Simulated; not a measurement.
# I6Si2, r2SCAN: a self-consistent calculation at fixed positions

Program: an electronic-structure code (development build), plane waves with its own PAW datasets. The cell is disordered. It was generated, and needn't be a real material.

## Input

Lengths are in Å, energies in eV and positions fractional. Keys for the starting density, mixing and convergence are left out.

```yaml
crystal:
  lattice:
    - [6.489145, 1.433245, -0.834158]
    - [-0.998278, 6.838468, 0.491744]
    - [1.588245, -0.466669, 7.37676]
  atoms:
    - { symbol: I, position: [0.081248, 0.844196, 0.452664] }
    - { symbol: I, position: [0.843582, 0.901685, 0.897184] }
    - { symbol: I, position: [0.582702, 0.983448, 0.329161] }
    - { symbol: I, position: [0.501647, 0.488006, 0.43021] }
    - { symbol: I, position: [0.342047, 0.628096, 0.927358] }
    - { symbol: I, position: [0.966277, 0.340336, 0.630662] }
    - { symbol: Si, position: [0.895026, 0.444717, 0.081259] }
    - { symbol: Si, position: [0.385737, 0.090684, 0.771655] }
kpoints:
  mp_grid: { grid: [3, 3, 3], shift: [0.5, 0.0, 0.0] }
magnetization:
  spin_polarized: false
scf:
  occupations: { method: gaussian, width: 0.1185 }
  lower_state_search: "off"
hamiltonian:
  pseudopotentials: { kind: paw }
  xc: r2scan
basis:
  ecutwfc: 500
```

## Result

- Free energy: -46440.1366 eV per cell, -5805.0171 eV per atom (its zero depends on the PAW datasets)
- Energy extrapolated to zero smearing: -46440.1177 eV per cell
- Valence electrons: 110
- k-points at the start of the run: 14
- Spin: not polarised

Electrons near each atom are the smooth valence density's integral over a sphere (radii in Å: I 1.40, Si 1.40). The spheres may overlap, only waves up to 11 Å⁻¹ are summed, and the values aren't ionic charges.

| Atom | Electrons |
|---|---|
| I 1 | 14.92 |
| I 2 | 14.95 |
| I 3 | 14.91 |
| I 4 | 14.93 |
| I 5 | 14.97 |
| I 6 | 14.95 |
| Si 7 | 2.30 |
| Si 8 | 2.31 |

Long-wave Fourier components of the smooth valence density, as its integral over the cell times exp(-iG·r), in electrons:

| h k l | d, Å | Re | Im |
|---|---|---|---|
| 0 0 1 | 7.540 | -17.4 | 4.32 |
| 0 1 0 | 6.912 | 1.78 | 17.5 |
| 1 0 0 | 6.668 | -0.05 | 3.19 |
| 1 0 1 | 5.179 | 0.40 | 22.6 |
| 0 1 -1 | 5.163 | -1.95 | 20.5 |
| 0 1 1 | 5.029 | 6.76 | 3.28 |
| 1 1 0 | 4.962 | 18.5 | 13.9 |
| 1 0 -1 | 4.829 | -4.01 | -20.5 |
| 1 -1 0 | 4.652 | 1.20 | 18.1 |
| 1 1 1 | 4.210 | 2.30 | 12.6 |
| 1 -1 1 | 4.083 | -7.13 | 20.2 |
| 1 1 -1 | 4.082 | -9.79 | 8.11 |
| 1 -1 -1 | 3.846 | 14.6 | 13.9 |
| 0 0 2 | 3.770 | 20.0 | 34.0 |

This state isn't known to be the ground state.
